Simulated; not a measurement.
# N4S4Sr2C4, r2SCAN: a self-consistent calculation at fixed positions

Program: an electronic-structure code (development build), plane waves with its own PAW datasets. The cell matches entry 1532305 of the Crystallography Open Database, at 0.980 times its volume per atom.

## Input

Lengths are in Å, energies in eV and positions fractional. Keys for the starting density, mixing and convergence are left out.

```yaml
crystal:
  lattice:
    - [4.89487, 3.292551, 0.0]
    - [4.89487, -3.292551, 0.0]
    - [0.183298, 0.0, -8.139659]
  atoms:
    - { symbol: "N", position: [0.7204, 0.1626, 0.4471] }
    - { symbol: "N", position: [0.8374, 0.2796, 0.0529] }
    - { symbol: "N", position: [0.2796, 0.8374, 0.5529] }
    - { symbol: "N", position: [0.1626, 0.7204, 0.9471] }
    - { symbol: S, position: [0.2433, 0.3501, 0.3261] }
    - { symbol: S, position: [0.6499, 0.7567, 0.1739] }
    - { symbol: S, position: [0.7567, 0.6499, 0.6739] }
    - { symbol: S, position: [0.3501, 0.2433, 0.8261] }
    - { symbol: Sr, position: [0.098, 0.902, 0.25] }
    - { symbol: Sr, position: [0.902, 0.098, 0.75] }
    - { symbol: C, position: [0.5198, 0.2412, 0.3972] }
    - { symbol: C, position: [0.7588, 0.4802, 0.1028] }
    - { symbol: C, position: [0.4802, 0.7588, 0.6028] }
    - { symbol: C, position: [0.2412, 0.5198, 0.8972] }
kpoints:
  mp_grid: { grid: [4, 4, 3], shift: [0.0, 0.0, 0.5] }
magnetization:
  spin_polarized: false
scf:
  occupations: { method: fermi_dirac }
  lower_state_search: "off"
hamiltonian:
  pseudopotentials: { kind: paw }
  xc: r2scan
total_charge: -1
basis:
  ecutwfc: 500
```

## Result

- Free energy: -13279.8966 eV per cell, -948.5640 eV per atom (its zero depends on the PAW datasets)
- Energy extrapolated to zero smearing: -13279.8171 eV per cell
- Valence electrons: 81
- k-points at the start of the run: 17
- Spin: not polarised

Electrons near each atom are the smooth valence density's integral over a sphere (radii in Å: N 1.02, S 1.32, Sr 1.40, C 1.06). The spheres may overlap, only waves up to 11 Å⁻¹ are summed, and the values aren't ionic charges.

| Atom | Electrons |
|---|---|
| N 1 | 5.38 |
| N 2 | 5.38 |
| N 3 | 5.38 |
| N 4 | 5.38 |
| S 5 | 5.75 |
| S 6 | 5.75 |
| S 7 | 5.75 |
| S 8 | 5.75 |
| Sr 9 | 8.03 |
| Sr 10 | 8.03 |
| C 11 | 4.89 |
| C 12 | 4.89 |
| C 13 | 4.89 |
| C 14 | 4.89 |

Long-wave Fourier components of the smooth valence density, as its integral over the cell times exp(-iG·r), in electrons:

| h k l | d, Å | Re | Im |
|---|---|---|---|
| 0 1 0 | 5.464 | 3.97 | 0.00 |
| 1 0 0 | 5.464 | 3.97 | 0.00 |
| 1 1 0 | 4.894 | 13.2 | 0.00 |
| 0 1 1 | 4.563 | -8.29 | 0.00 |
| 1 0 1 | 4.563 | 8.29 | 0.00 |
| 0 1 -1 | 4.510 | -8.19 | 0.00 |
| 1 0 -1 | 4.510 | 8.19 | 0.00 |
| 0 0 2 | 4.070 | -4.87 | 0.00 |
| 1 -1 0 | 3.293 | -2.32 | 0.00 |
| 0 1 2 | 3.284 | 6.74 | 0.00 |
| 1 0 2 | 3.284 | 6.74 | 0.00 |
| 0 1 -2 | 3.244 | -17.7 | 0.00 |
| 1 0 -2 | 3.244 | -17.7 | 0.00 |
| 1 1 2 | 3.164 | -15.8 | 0.00 |

This state isn't known to be the ground state.
